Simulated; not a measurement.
# ZrGaNi, HSE06: a self-consistent calculation at fixed positions

Program: an electronic-structure code (development build), plane waves with its own PAW datasets. The cell is a crystal's, with a point defect. It was generated, and needn't be a real material.

## Input

Lengths are in Å, energies in eV and positions fractional. Keys for the starting density, mixing and convergence are left out.

```yaml
crystal:
  lattice:
    - [-0.011355, 3.126099, 3.19478]
    - [3.118932, 0.074886, 3.10854]
    - [3.030204, 2.951131, 0.163613]
  atoms:
    - { symbol: Zr, position: [0.489241, 0.513836, 0.530607] }
    - { symbol: Ga, position: [0.007931, 0.014675, 0.979466] }
    - { symbol: Ni, position: [0.723218, 0.751664, 0.77066] }
kpoints:
  mp_grid: { grid: [3, 3, 3], shift: [0, 0, 0] }
magnetization:
  spin_polarized: false
scf:
  occupations: { method: fermi_dirac }
hamiltonian:
  pseudopotentials: { kind: paw }
  xc: hse06
basis:
  ecutwfc: 420
```

## Result

The hybrid ran on the mesh above. Its free energy and density were then corrected to a 5×5×5 mesh, by adding the change that a PBE run showed between the two meshes.

- Free energy: -13808.5587 eV per cell, -4602.8529 eV per atom (its zero depends on the PAW datasets)
- Valence electrons: 43
- k-points at the start of the run: 14
- Spin: not polarised

Electrons near each atom are the smooth valence density's integral over a sphere (radii in Å: Zr 1.40, Ga 1.40, Ni 1.38). The spheres may overlap, only waves up to 11 Å⁻¹ are summed, and the values aren't ionic charges.

| Atom | Electrons |
|---|---|
| Zr 1 | 9.91 |
| Ga 2 | 12.10 |
| Ni 3 | 17.94 |

Long-wave Fourier components of the smooth valence density, as the integral over the cell of the density times exp(-iG·r), in electrons:

| h k l | d, Å | Re | Im |
|---|---|---|---|
| 1 0 0 | 3.627 | 0.40 | 13.6 |
| 1 1 1 | 3.606 | 3.51 | -13.4 |
| 0 1 0 | 3.488 | 3.11 | 14.3 |
| 0 0 1 | 3.355 | 5.00 | 16.8 |
| 0 1 1 | 3.078 | 1.24 | 0.65 |
| 1 1 0 | 3.061 | 1.39 | -3.61 |
| 1 0 1 | 2.992 | 1.10 | -0.51 |
| 2 1 1 | 2.234 | 22.4 | 1.21 |
| 1 2 1 | 2.201 | 22.2 | -1.68 |
| 1 -1 0 | 2.184 | 22.1 | 2.89 |
| 1 0 -1 | 2.142 | 21.2 | 2.90 |
| 1 1 2 | 2.110 | 21.3 | -1.65 |
| 0 1 -1 | 2.056 | 21.0 | 0.08 |
| 2 2 1 | 1.895 | 1.93 | 9.39 |

This state isn't known to be the ground state. Spin polarisation was switched off, and a magnetic state may lie much lower.
